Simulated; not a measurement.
# FS2Li, PBE: a self-consistent calculation at fixed positions

Program: an electronic-structure code (development build), plane waves with its own PAW datasets. The cell is a known structure type with other elements put in, at an estimated volume. It was generated, and needn't be a real material.

## Input

Lengths are in Å, energies in eV and positions fractional. Keys for the starting density, mixing and convergence are left out.

```yaml
crystal:
  lattice:
    - [1.737864, 3.010064, 0.0]
    - [-1.737864, 3.010064, 0.0]
    - [0.0, 0.0, 6.054363]
  atoms:
    - { symbol: F, position: [0.0, 0.0, 0.0] }
    - { symbol: S, position: [0.3333, 0.3334, 0.2247] }
    - { symbol: S, position: [0.6667, 0.6666, 0.7753] }
    - { symbol: Li, position: [0.0, 0.0, 0.5] }
kpoints:
  mp_grid: { grid: [6, 6, 3], shift: [0.0, 0.0, 0.5] }
magnetization:
  spin_polarized: false
scf:
  occupations: { method: fermi_dirac }
  lower_state_search: "off"
hamiltonian:
  pseudopotentials: { kind: paw }
  xc: pbe
basis:
  ecutwfc: 420
```

## Result

- Free energy: -2813.0365 eV per cell, -703.2591 eV per atom (its zero depends on the PAW datasets)
- Energy extrapolated to zero smearing: -2812.9269 eV per cell
- Valence electrons: 22
- k-points at the start of the run: 34
- Spin: not polarised

Electrons near each atom are the smooth valence density's integral over a sphere (radii in Å: F 0.96, S 1.32, Li 1.40). The spheres may overlap, only waves up to 11 Å⁻¹ are summed, and the values aren't ionic charges.

| Atom | Electrons |
|---|---|
| F 1 | 6.52 |
| S 2 | 4.87 |
| S 3 | 4.87 |
| Li 4 | 2.73 |

Long-wave Fourier components of the smooth valence density, as its integral over the cell times exp(-iG·r), in electrons:

| h k l | d, Å | Re | Im |
|---|---|---|---|
| 0 0 1 | 6.054 | 5.56 | 0.00 |
| 0 0 2 | 3.027 | 2.38 | 0.00 |
| 0 1 0 | 3.010 | 4.68 | 0.00 |
| 1 0 0 | 3.010 | 4.68 | 0.00 |
| 1 1 0 | 3.010 | 4.68 | 0.00 |
| 0 1 1 | 2.695 | -0.43 | 0.00 |
| 0 1 -1 | 2.695 | 6.50 | 0.00 |
| 1 0 1 | 2.695 | -0.44 | 0.00 |
| 1 0 -1 | 2.695 | 6.50 | 0.00 |
| 1 1 1 | 2.695 | 6.50 | 0.00 |
| 1 1 -1 | 2.695 | -0.44 | 0.00 |
| 0 1 2 | 2.135 | 6.19 | 0.00 |
| 0 1 -2 | 2.135 | 7.23 | 0.00 |
| 1 0 2 | 2.135 | 6.19 | 0.00 |

This state isn't known to be the ground state.
